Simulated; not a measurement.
# SrYGa2O5, PBE: a self-consistent calculation at fixed positions

Program: an electronic-structure code (development build), plane waves with its own PAW datasets. The cell is a known structure type with other elements put in, at an estimated volume. It was generated, and needn't be a real material.

## Input

Lengths are in Å, energies in eV and positions fractional. Keys for the starting density, mixing and convergence are left out.

```yaml
crystal:
  lattice:
    - [3.942478, 0.0, 0.0]
    - [0.0, 3.942478, 0.0]
    - [0.0, 0.0, 7.599223]
  atoms:
    - { symbol: Sr, position: [0.0, 0.0, 0.0] }
    - { symbol: "Y", position: [0.0, 0.0, 0.5] }
    - { symbol: Ga, position: [0.5, 0.5, 0.2593] }
    - { symbol: Ga, position: [0.5, 0.5, 0.7407] }
    - { symbol: O, position: [0.5, 0.5, 0.0] }
    - { symbol: O, position: [0.0, 0.5, 0.3122] }
    - { symbol: O, position: [0.5, 0.0, 0.3122] }
    - { symbol: O, position: [0.0, 0.5, 0.6878] }
    - { symbol: O, position: [0.5, 0.0, 0.6878] }
kpoints:
  mp_grid: { grid: [5, 5, 3], shift: [0.5, 0.5, 0.0] }
magnetization:
  spin_polarized: false
scf:
  occupations: { method: gaussian, width: 0.154 }
  lower_state_search: "off"
hamiltonian:
  pseudopotentials: { kind: paw }
  xc: pbe
basis:
  ecutwfc: 420
```

## Result

- Free energy: -17804.5969 eV per cell, -1978.2885 eV per atom (its zero depends on the PAW datasets)
- Energy extrapolated to zero smearing: -17804.5842 eV per cell
- Valence electrons: 77
- k-points at the start of the run: 12
- Spin: not polarised

Electrons near each atom are the smooth valence density's integral over a sphere (radii in Å: Sr 1.40, Y 1.40, Ga 1.40, O 0.95). The spheres may overlap, only waves up to 11 Å⁻¹ are summed, and the values aren't ionic charges.

| Atom | Electrons |
|---|---|
| Sr 1 | 7.94 |
| Y 2 | 8.83 |
| Ga 3 | 12.67 |
| Ga 4 | 12.67 |
| O 5 | 5.68 |
| O 6 | 5.70 |
| O 7 | 5.70 |
| O 8 | 5.70 |
| O 9 | 5.70 |

Long-wave Fourier components of the smooth valence density, as its integral over the cell times exp(-iG·r), in electrons:

| h k l | d, Å | Re | Im |
|---|---|---|---|
| 0 0 1 | 7.599 | -5.44 | 0.00 |
| 0 1 0 | 3.942 | -12.8 | 0.00 |
| 1 0 0 | 3.942 | -12.8 | 0.00 |
| 0 0 2 | 3.800 | -16.9 | 0.00 |
| 0 1 1 | 3.499 | -4.51 | 0.00 |
| 0 1 -1 | 3.499 | -4.51 | 0.00 |
| 1 0 1 | 3.499 | -4.51 | 0.00 |
| 1 0 -1 | 3.499 | -4.51 | 0.00 |
| 1 1 0 | 2.788 | 13.4 | 0.00 |
| 1 -1 0 | 2.788 | 13.4 | 0.00 |
| 0 1 2 | 2.736 | 21.6 | 0.00 |
| 0 1 -2 | 2.736 | 21.6 | 0.00 |
| 1 0 2 | 2.736 | 21.6 | 0.00 |
| 1 0 -2 | 2.736 | 21.6 | 0.00 |

This state isn't known to be the ground state.
